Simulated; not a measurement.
# Mg2Cu4O6, r2SCAN: a self-consistent calculation at fixed positions

Program: an electronic-structure code (development build), plane waves with its own PAW datasets. The cell is strained, with displaced atoms. It was generated, and needn't be a real material.

## Input

Lengths are in Å, energies in eV and positions fractional. Keys for the starting density, mixing and convergence are left out.

```yaml
crystal:
  lattice:
    - [4.152383, 0.001786, -0.02909]
    - [0.004175, 9.298515, -0.070019]
    - [-0.0232, -0.023889, 3.132024]
  atoms:
    - { symbol: Mg, position: [0.223874, 0.242479, 0.326504] }
    - { symbol: Mg, position: [0.738321, 0.7225, 0.670739] }
    - { symbol: Cu, position: [0.761004, 0.07305, 0.741199] }
    - { symbol: Cu, position: [0.745918, 0.417957, 0.816491] }
    - { symbol: Cu, position: [0.301603, 0.934618, 0.217779] }
    - { symbol: Cu, position: [0.252544, 0.610421, 0.237186] }
    - { symbol: O, position: [0.779993, 0.22766, 0.481099] }
    - { symbol: O, position: [0.246793, 0.747164, 0.549844] }
    - { symbol: O, position: [0.185877, 0.084565, 0.911786] }
    - { symbol: O, position: [0.270211, 0.395505, 0.875495] }
    - { symbol: O, position: [0.800492, 0.906516, 0.157652] }
    - { symbol: O, position: [0.757964, 0.591311, 0.112442] }
kpoints:
  mp_grid: { grid: [4, 2, 6], shift: [0.5, 0.0, 0.5] }
magnetization:
  spin_polarized: false
scf:
  occupations: { method: cold, width: 0.2091 }
  lower_state_search: "off"
hamiltonian:
  pseudopotentials: { kind: paw }
  xc: r2scan
basis:
  ecutwfc: 500
```

## Result

- Free energy: -33786.8251 eV per cell, -2815.5688 eV per atom (its zero depends on the PAW datasets)
- Energy extrapolated to zero smearing: -33786.8120 eV per cell
- Valence electrons: 132
- k-points at the start of the run: 24
- Spin: not polarised

Electrons near each atom are the smooth valence density's integral over a sphere (radii in Å: Mg 1.40, Cu 1.40, O 0.95). The spheres may overlap, only waves up to 11 Å⁻¹ are summed, and the values aren't ionic charges.

| Atom | Electrons |
|---|---|
| Mg 1 | 9.78 |
| Mg 2 | 9.74 |
| Cu 3 | 19.67 |
| Cu 4 | 18.89 |
| Cu 5 | 19.10 |
| Cu 6 | 19.63 |
| O 7 | 5.84 |
| O 8 | 5.92 |
| O 9 | 5.80 |
| O 10 | 5.65 |
| O 11 | 5.63 |
| O 12 | 5.78 |

Long-wave Fourier components of the smooth valence density, as its integral over the cell times exp(-iG·r), in electrons:

| h k l | d, Å | Re | Im |
|---|---|---|---|
| 0 1 0 | 9.298 | 3.09 | 1.68 |
| 0 2 0 | 4.649 | 14.7 | -7.81 |
| 1 0 0 | 4.152 | 0.37 | 0.94 |
| 1 1 0 | 3.792 | 15.2 | -7.13 |
| 1 -1 0 | 3.790 | -14.1 | 2.36 |
| 0 0 1 | 3.131 | 6.78 | -1.33 |
| 0 3 0 | 3.099 | 17.0 | -1.70 |
| 1 2 0 | 3.098 | -4.52 | -0.32 |
| 1 -2 0 | 3.096 | -1.62 | 10.7 |
| 0 1 -1 | 2.981 | -24.4 | 1.88 |
| 0 1 1 | 2.954 | 15.9 | -4.30 |
| 0 2 -1 | 2.616 | 25.0 | 5.81 |
| 0 2 1 | 2.579 | 20.1 | 9.82 |
| 1 0 -1 | 2.518 | 50.0 | -2.77 |

This state isn't known to be the ground state.
